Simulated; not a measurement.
# Ag4Bi4O4, PBE: a self-consistent calculation at fixed positions

Program: an electronic-structure code (development build), plane waves with its own PAW datasets. The cell is a known structure type with other elements put in, then strained and with its atoms displaced. It was generated, and needn't be a real material.

## Input

Lengths are in Å, energies in eV and positions fractional. Keys for the starting density, mixing and convergence are left out.

```yaml
crystal:
  lattice:
    - [7.902119, 0.004613, 0.166846]
    - [0.004081, 6.839077, 0.049313]
    - [0.09254, 0.030917, 4.566974]
  atoms:
    - { symbol: Ag, position: [0.82167, 0.41573, 0.245028] }
    - { symbol: Ag, position: [0.150338, 0.604405, 0.806585] }
    - { symbol: Ag, position: [0.32015, 0.097131, 0.277531] }
    - { symbol: Ag, position: [0.677981, 0.962612, 0.75683] }
    - { symbol: Bi, position: [0.533966, 0.66611, 0.241817] }
    - { symbol: Bi, position: [0.481766, 0.322012, 0.776937] }
    - { symbol: Bi, position: [0.98723, 0.837749, 0.348139] }
    - { symbol: Bi, position: [0.972407, 0.219253, 0.683641] }
    - { symbol: O, position: [0.168268, 0.358456, 0.237267] }
    - { symbol: O, position: [0.809553, 0.601125, 0.726333] }
    - { symbol: O, position: [0.701764, 0.145561, 0.272085] }
    - { symbol: O, position: [0.350154, 0.907965, 0.806981] }
kpoints:
  mp_grid: { grid: [3, 3, 4], shift: [0.0, 0.0, 0.5] }
magnetization:
  spin_polarized: false
scf:
  occupations: { method: fermi_dirac, width: 0.0104 }
  lower_state_search: "off"
hamiltonian:
  pseudopotentials: { kind: paw }
  xc: pbe
basis:
  ecutwfc: 420
```

## Result

- Free energy: -82206.1083 eV per cell, -6850.5090 eV per atom (its zero depends on the PAW datasets)
- Energy extrapolated to zero smearing: -82206.1069 eV per cell
- Valence electrons: 160
- k-points at the start of the run: 18
- Spin: not polarised

Electrons near each atom are the smooth valence density's integral over a sphere (radii in Å: Ag 1.40, Bi 1.40, O 0.95). The spheres may overlap, only waves up to 11 Å⁻¹ are summed, and the values aren't ionic charges.

| Atom | Electrons |
|---|---|
| Ag 1 | 18.11 |
| Ag 2 | 17.85 |
| Ag 3 | 17.94 |
| Ag 4 | 17.90 |
| Bi 5 | 12.63 |
| Bi 6 | 12.64 |
| Bi 7 | 12.67 |
| Bi 8 | 12.68 |
| O 9 | 5.40 |
| O 10 | 5.36 |
| O 11 | 5.42 |
| O 12 | 5.33 |

Long-wave Fourier components of the smooth valence density, as its integral over the cell times exp(-iG·r), in electrons:

| h k l | d, Å | Re | Im |
|---|---|---|---|
| 1 0 0 | 7.897 | 2.72 | 7.35 |
| 0 1 0 | 6.839 | -0.44 | -8.62 |
| 1 1 0 | 5.172 | -13.0 | 1.02 |
| 1 -1 0 | 5.168 | -15.6 | -3.84 |
| 0 0 1 | 4.564 | -3.66 | -0.13 |
| 1 0 1 | 4.024 | -8.95 | -4.97 |
| 2 0 0 | 3.949 | -6.47 | 1.48 |
| 1 0 -1 | 3.882 | -8.61 | -5.56 |
| 0 1 1 | 3.821 | -17.4 | 5.74 |
| 0 1 -1 | 3.772 | -0.70 | 0.77 |
| 1 1 1 | 3.488 | -36.6 | 3.91 |
| 1 -1 1 | 3.449 | -34.4 | -8.14 |
| 2 1 0 | 3.421 | 13.3 | 9.00 |
| 0 2 0 | 3.419 | 6.40 | -4.30 |

This state isn't known to be the ground state.
